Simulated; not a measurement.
# SnNiTm, ωPBEh: a self-consistent calculation at fixed positions

Program: an electronic-structure code (development build), plane waves with its own PAW datasets. The cell is a known structure type with other elements put in, at an estimated volume. It was generated, and needn't be a real material.

## Input

Lengths are in Å, energies in eV and positions fractional. Keys for the starting density, mixing and convergence are left out.

```yaml
crystal:
  lattice:
    - [0.0, 3.129817, 3.129817]
    - [3.129817, 0.0, 3.129817]
    - [3.129817, 3.129817, 0.0]
  atoms:
    - { symbol: Sn, position: [0.0, 0.0, 0.0] }
    - { symbol: Ni, position: [0.25, 0.25, 0.25] }
    - { symbol: Tm, position: [0.5, 0.5, 0.5] }
kpoints:
  mp_grid: { grid: [3, 3, 3], shift: [0, 0, 0] }
magnetization:
  spin_polarized: false
scf:
  occupations: { method: gaussian, width: 0.0777 }
hamiltonian:
  pseudopotentials: { kind: paw }
  xc: wpbeh
basis:
  ecutwfc: 420
```

## Result

The hybrid ran on the mesh above. Its free energy and density were then corrected to a 5×5×5 mesh, by adding the change that a PBE run showed between the two meshes.

- Free energy: -24765.1970 eV per cell, -8255.0657 eV per atom (its zero depends on the PAW datasets)
- Valence electrons: 55
- Spin: not polarised

Electrons near each atom are the smooth valence density's integral over a sphere (radii in Å: Sn 1.40, Ni 1.38, Tm 1.40). The spheres may overlap, only waves up to 11 Å⁻¹ are summed, and the values aren't ionic charges.

| Atom | Electrons |
|---|---|
| Sn 1 | 12.51 |
| Ni 2 | 17.92 |
| Tm 3 | 20.88 |

Long-wave Fourier components of the smooth valence density, as the integral over the cell of the density times exp(-iG·r), in electrons:

| h k l | d, Å | Re | Im |
|---|---|---|---|
| 0 0 1 | 3.614 | -7.76 | -14.8 |
| 0 1 0 | 3.614 | -7.76 | -14.8 |
| 1 0 0 | 3.614 | -7.76 | -14.8 |
| 1 1 1 | 3.614 | -7.76 | 14.8 |
| 0 1 1 | 3.130 | 10.4 | 0.00 |
| 1 0 1 | 3.130 | 10.4 | 0.00 |
| 1 1 0 | 3.130 | 10.5 | 0.00 |
| 0 1 -1 | 2.213 | 29.9 | 0.00 |
| 1 0 -1 | 2.213 | 29.9 | 0.00 |
| 1 1 2 | 2.213 | 29.8 | 0.00 |
| 1 2 1 | 2.213 | 29.9 | 0.00 |
| 1 -1 0 | 2.213 | 29.8 | 0.00 |
| 2 1 1 | 2.213 | 29.9 | 0.00 |
| 0 1 2 | 1.887 | -6.07 | 9.93 |

A later search on this cell and these settings reached a state 166 meV per atom lower, so the state above isn't the ground state. Spin polarisation was switched off, and a magnetic state may lie much lower.
